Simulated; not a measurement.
# Br6YCs2Na, r2SCAN: a self-consistent calculation at fixed positions

Program: an electronic-structure code (development build), plane waves with its own PAW datasets. The cell is a known structure type with other elements put in, then strained and with its atoms displaced. It was generated, and needn't be a real material.

## Input

Lengths are in Å, energies in eV and positions fractional. Keys for the starting density, mixing and convergence are left out.

```yaml
crystal:
  lattice:
    - [0.065717, 5.458311, 5.454683]
    - [5.053475, 0.256832, 5.263567]
    - [5.188736, 5.402457, 0.121571]
  atoms:
    - { symbol: Br, position: [0.740994, 0.248028, 0.236346] }
    - { symbol: Br, position: [0.26414, 0.744546, 0.275342] }
    - { symbol: Br, position: [0.231509, 0.749768, 0.75321] }
    - { symbol: Br, position: [0.742365, 0.277494, 0.769906] }
    - { symbol: Br, position: [0.253194, 0.241706, 0.756573] }
    - { symbol: Br, position: [0.735791, 0.774806, 0.253771] }
    - { symbol: "Y", position: [0.989789, 0.987294, 0.030468] }
    - { symbol: Cs, position: [0.267338, 0.262192, 0.241604] }
    - { symbol: Cs, position: [0.730871, 0.76268, 0.770544] }
    - { symbol: Na, position: [0.491862, 0.490347, 0.488549] }
kpoints:
  mp_grid: { grid: [3, 3, 3], shift: [0.0, 0.0, 0.0] }
magnetization:
  spin_polarized: false
scf:
  occupations: { method: fermi_dirac }
  lower_state_search: "off"
hamiltonian:
  pseudopotentials: { kind: paw }
  xc: r2scan
basis:
  ecutwfc: 500
```

## Result

- Free energy: -33495.5053 eV per cell, -3349.5505 eV per atom (its zero depends on the PAW datasets)
- Energy extrapolated to zero smearing: -33495.5053 eV per cell
- Valence electrons: 80
- k-points at the start of the run: 14
- Spin: not polarised

Electrons near each atom are the smooth valence density's integral over a sphere (radii in Å: Br 1.40, Y 1.40, Cs 1.40, Na 1.40). The spheres may overlap, only waves up to 11 Å⁻¹ are summed, and the values aren't ionic charges.

| Atom | Electrons |
|---|---|
| Br 1 | 6.36 |
| Br 2 | 6.25 |
| Br 3 | 6.23 |
| Br 4 | 6.21 |
| Br 5 | 6.22 |
| Br 6 | 6.27 |
| Y 7 | 9.17 |
| Cs 8 | 6.70 |
| Cs 9 | 6.70 |
| Na 10 | 8.68 |

Long-wave Fourier components of the smooth valence density, as its integral over the cell times exp(-iG·r), in electrons:

| h k l | d, Å | Re | Im |
|---|---|---|---|
| 1 1 1 | 6.200 | 2.09 | -1.93 |
| 1 0 0 | 6.095 | -1.95 | 0.09 |
| 0 0 1 | 6.022 | 2.18 | -2.11 |
| 0 1 0 | 5.813 | 0.61 | 0.19 |
| 1 0 1 | 5.292 | 14.6 | 3.38 |
| 1 1 0 | 5.291 | 14.6 | 3.16 |
| 0 1 1 | 5.085 | 14.2 | -2.00 |
| 2 1 1 | 3.858 | 14.2 | 4.91 |
| 1 1 2 | 3.741 | 14.3 | 0.06 |
| 1 0 -1 | 3.694 | 13.6 | 1.87 |
| 1 2 1 | 3.639 | 13.3 | -2.17 |
| 0 1 -1 | 3.635 | 13.7 | 0.69 |
| 1 -1 0 | 3.597 | 13.7 | 0.22 |
| 2 1 2 | 3.264 | -0.59 | -3.09 |

This state isn't known to be the ground state.
